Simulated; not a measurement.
# Tl5Na5TaF3, PBE: a self-consistent calculation at fixed positions

Program: an electronic-structure code (development build), plane waves with its own PAW datasets. The cell is a stack of two films. It was generated, and needn't be a real material.

## Input

Lengths are in Å, energies in eV and positions fractional. Keys for the starting density, mixing and convergence are left out.

```yaml
crystal:
  lattice:
    - [3.707481, 0.027745, 0.017138]
    - [0.04362, 3.815084, 0.003212]
    - [0.101457, 0.018579, 22.145066]
  atoms:
    - { symbol: Tl, position: [0.271243, 0.180611, 0.038351] }
    - { symbol: Tl, position: [0.221608, 0.18694, 0.202362] }
    - { symbol: Tl, position: [0.278557, 0.181633, 0.360764] }
    - { symbol: Tl, position: [0.256014, 0.235419, 0.523159] }
    - { symbol: Tl, position: [0.328963, 0.227649, 0.680739] }
    - { symbol: Na, position: [0.787166, 0.690199, 0.122527] }
    - { symbol: Na, position: [0.790118, 0.702449, 0.272321] }
    - { symbol: Na, position: [0.775499, 0.690799, 0.432532] }
    - { symbol: Na, position: [0.819677, 0.735182, 0.591835] }
    - { symbol: Na, position: [0.784261, 0.730179, 0.752961] }
    - { symbol: Ta, position: [0.090216, 0.184464, 0.846495] }
    - { symbol: F, position: [0.070184, 0.702841, 0.860369] }
    - { symbol: F, position: [0.068396, 0.192806, 0.943059] }
    - { symbol: F, position: [0.608626, 0.202504, 0.850796] }
kpoints:
  mp_grid: { grid: [5, 5, 1], shift: [0.5, 0.0, 0.0] }
magnetization:
  spin_polarized: false
scf:
  occupations: { method: fermi_dirac }
  lower_state_search: "off"
hamiltonian:
  pseudopotentials: { kind: paw }
  xc: pbe
basis:
  ecutwfc: 420
```

## Result

- Free energy: -77008.7437 eV per cell, -5500.6246 eV per atom (its zero depends on the PAW datasets)
- Energy extrapolated to zero smearing: -77008.5989 eV per cell
- Valence electrons: 144
- k-points at the start of the run: 13
- Spin: not polarised

Electrons near each atom are the smooth valence density's integral over a sphere (radii in Å: Tl 1.40, Na 1.40, Ta 1.40, F 0.96). The spheres may overlap, only waves up to 11 Å⁻¹ are summed, and the values aren't ionic charges.

| Atom | Electrons |
|---|---|
| Tl 1 | 11.23 |
| Tl 2 | 11.32 |
| Tl 3 | 11.29 |
| Tl 4 | 11.30 |
| Tl 5 | 11.29 |
| Na 6 | 8.34 |
| Na 7 | 8.38 |
| Na 8 | 8.35 |
| Na 9 | 8.37 |
| Na 10 | 8.43 |
| Ta 11 | 12.22 |
| F 12 | 6.86 |
| F 13 | 6.70 |
| F 14 | 6.94 |

Long-wave Fourier components of the smooth valence density, as its integral over the cell times exp(-iG·r), in electrons:

| h k l | d, Å | Re | Im |
|---|---|---|---|
| 0 0 1 | 22.144 | 2.00 | 7.32 |
| 0 0 2 | 11.072 | -7.52 | 8.29 |
| 0 0 3 | 7.381 | -13.3 | 3.12 |
| 0 0 4 | 5.536 | -10.5 | -7.42 |
| 0 0 5 | 4.429 | -0.01 | -12.2 |
| 0 1 0 | 3.815 | 8.96 | -19.0 |
| 0 1 1 | 3.760 | 11.1 | -8.50 |
| 0 1 -1 | 3.758 | 0.82 | -12.0 |
| 1 0 0 | 3.707 | 16.8 | -11.8 |
| 0 0 6 | 3.691 | 5.69 | -21.9 |
| 1 0 1 | 3.661 | 8.56 | -1.62 |
| 1 0 -1 | 3.651 | 10.1 | -9.76 |
| 0 1 2 | 3.608 | 8.12 | -4.78 |
| 0 1 -2 | 3.605 | -6.39 | -12.4 |

This state isn't known to be the ground state.
